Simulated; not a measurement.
# Tb2Se2, a composed functional: a self-consistent calculation at fixed positions

Program: an electronic-structure code (development build), plane waves with its own PAW datasets. The cell is a known structure type with other elements put in, at an estimated volume. It was generated, and needn't be a real material.

## Input

Lengths are in Å, energies in eV and positions fractional. Keys for the starting density, mixing and convergence are left out.

```yaml
crystal:
  lattice:
    - [0.0, 2.862347, 2.862347]
    - [2.862347, 0.0, 2.862347]
    - [5.724694, 5.724694, 0.0]
  atoms:
    - { symbol: Tb, position: [0.0, 0.0, 0.0], spin: 6.0 }
    - { symbol: Tb, position: [0.0, 0.0, 0.5], spin: -6.0 }
    - { symbol: Se, position: [0.5, 0.5, 0.25] }
    - { symbol: Se, position: [0.5, 0.5, 0.75] }
kpoints:
  mp_grid: { grid: [5, 5, 3], shift: [0.0, 0.0, 0.0] }
magnetization:
  spin_polarized: true
scf:
  occupations: { method: fermi_dirac }
hamiltonian:
  pseudopotentials: { kind: paw }
  xc: { exchange: r2scan, correlation: pbe }
basis:
  ecutwfc: 500
```

## Result

- Free energy: -30874.4552 eV per cell, -7718.6138 eV per atom (its zero depends on the PAW datasets)
- Energy extrapolated to zero smearing: -30874.3894 eV per cell
- Valence electrons: 70
- k-points at the start of the run: 24
- Spin: collinear
- Total spin moment of the cell: about 0.0 μB

Electrons near each atom are the smooth valence density's integral over a sphere (radii in Å: Tb 1.40, Se 1.40). The spheres may overlap, only waves up to 11 Å⁻¹ are summed, and the values aren't ionic charges. The spin moments are the program's own, from other spheres that don't overlap.

| Atom | Electrons | Spin moment, μB |
|---|---|---|
| Tb 1 | 16.76 | 5.87 |
| Tb 2 | 16.76 | -5.87 |
| Se 3 | 15.34 | 0.00 |
| Se 4 | 15.34 | 0.00 |

Long-wave Fourier components of the smooth valence density, as its integral over the cell times exp(-iG·r), in electrons:

| h k l | d, Å | Re | Im |
|---|---|---|---|
| 0 0 2 | 3.305 | 1.52 | 0.00 |
| 0 1 0 | 3.305 | 1.51 | 0.00 |
| 1 0 0 | 3.305 | 1.51 | 0.00 |
| 1 1 2 | 3.305 | 1.51 | 0.00 |
| 0 1 2 | 2.862 | 43.4 | 0.00 |
| 1 0 2 | 2.862 | 43.4 | 0.00 |
| 1 1 0 | 2.862 | 43.4 | 0.00 |
| 0 1 -2 | 2.024 | 31.2 | 0.00 |
| 1 0 -2 | 2.024 | 31.2 | 0.00 |
| 1 1 4 | 2.024 | 31.2 | 0.00 |
| 1 2 2 | 2.024 | 31.2 | 0.00 |
| 1 -1 0 | 2.024 | 31.2 | 0.00 |
| 2 1 2 | 2.024 | 31.2 | 0.00 |
| 0 1 4 | 1.726 | -0.91 | 0.00 |

This state isn't known to be the ground state. An open f shell has many self-consistent states, and a run often ends in a higher one.
